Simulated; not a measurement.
# Ru3V, PBE: a self-consistent calculation at fixed positions

Program: an electronic-structure code (development build), plane waves with its own PAW datasets. The cell is a known structure type with other elements put in, at an estimated volume. It was generated, and needn't be a real material.

## Input

Lengths are in Å, energies in eV and positions fractional. Keys for the starting density, mixing and convergence are left out.

```yaml
crystal:
  lattice:
    - [0.0, 3.705367, 0.0]
    - [3.705367, 0.0, 0.0]
    - [1.852684, 1.852684, -3.779012]
  atoms:
    - { symbol: Ru, position: [0.5, 0.5, 0.0] }
    - { symbol: V, position: [0.0, 0.0, 0.0] }
    - { symbol: Ru, position: [0.75, 0.25, 0.5] }
    - { symbol: Ru, position: [0.25, 0.75, 0.5] }
kpoints:
  mp_grid: { grid: [5, 5, 5], shift: [0.0, 0.0, 0.0] }
magnetization:
  spin_polarized: false
scf:
  occupations: { method: cold, width: 0.0101 }
  lower_state_search: "off"
hamiltonian:
  pseudopotentials: { kind: paw }
  xc: pbe
basis:
  ecutwfc: 420
```

## Result

- Free energy: -20548.4463 eV per cell, -5137.1116 eV per atom (its zero depends on the PAW datasets)
- Energy extrapolated to zero smearing: -20548.4461 eV per cell
- Valence electrons: 61
- k-points at the start of the run: 18
- Spin: not polarised

Electrons near each atom are the smooth valence density's integral over a sphere (radii in Å: Ru 1.40, V 1.40). The spheres may overlap, only waves up to 11 Å⁻¹ are summed, and the values aren't ionic charges.

| Atom | Electrons |
|---|---|
| Ru 1 | 15.57 |
| V 2 | 12.70 |
| Ru 3 | 15.57 |
| Ru 4 | 15.57 |

Long-wave Fourier components of the smooth valence density, as its integral over the cell times exp(-iG·r), in electrons:

| h k l | d, Å | Re | Im |
|---|---|---|---|
| 0 0 1 | 3.779 | -1.85 | 0.00 |
| 0 1 0 | 3.327 | -1.56 | 0.00 |
| 0 1 1 | 3.327 | -1.56 | 0.00 |
| 1 0 0 | 3.327 | -1.56 | 0.00 |
| 1 0 1 | 3.327 | -1.56 | 0.00 |
| 1 -1 0 | 2.620 | -0.92 | 0.00 |
| 1 1 1 | 2.620 | -0.92 | 0.00 |
| 1 1 2 | 2.153 | 25.5 | 0.00 |
| 1 1 0 | 2.153 | 25.5 | 0.00 |
| 1 -1 1 | 2.153 | 25.5 | 0.00 |
| 1 -1 -1 | 2.153 | 25.5 | 0.00 |
| 0 1 2 | 2.083 | -0.24 | 0.00 |
| 0 1 -1 | 2.083 | -0.24 | 0.00 |
| 1 0 2 | 2.083 | -0.24 | 0.00 |

This state isn't known to be the ground state.
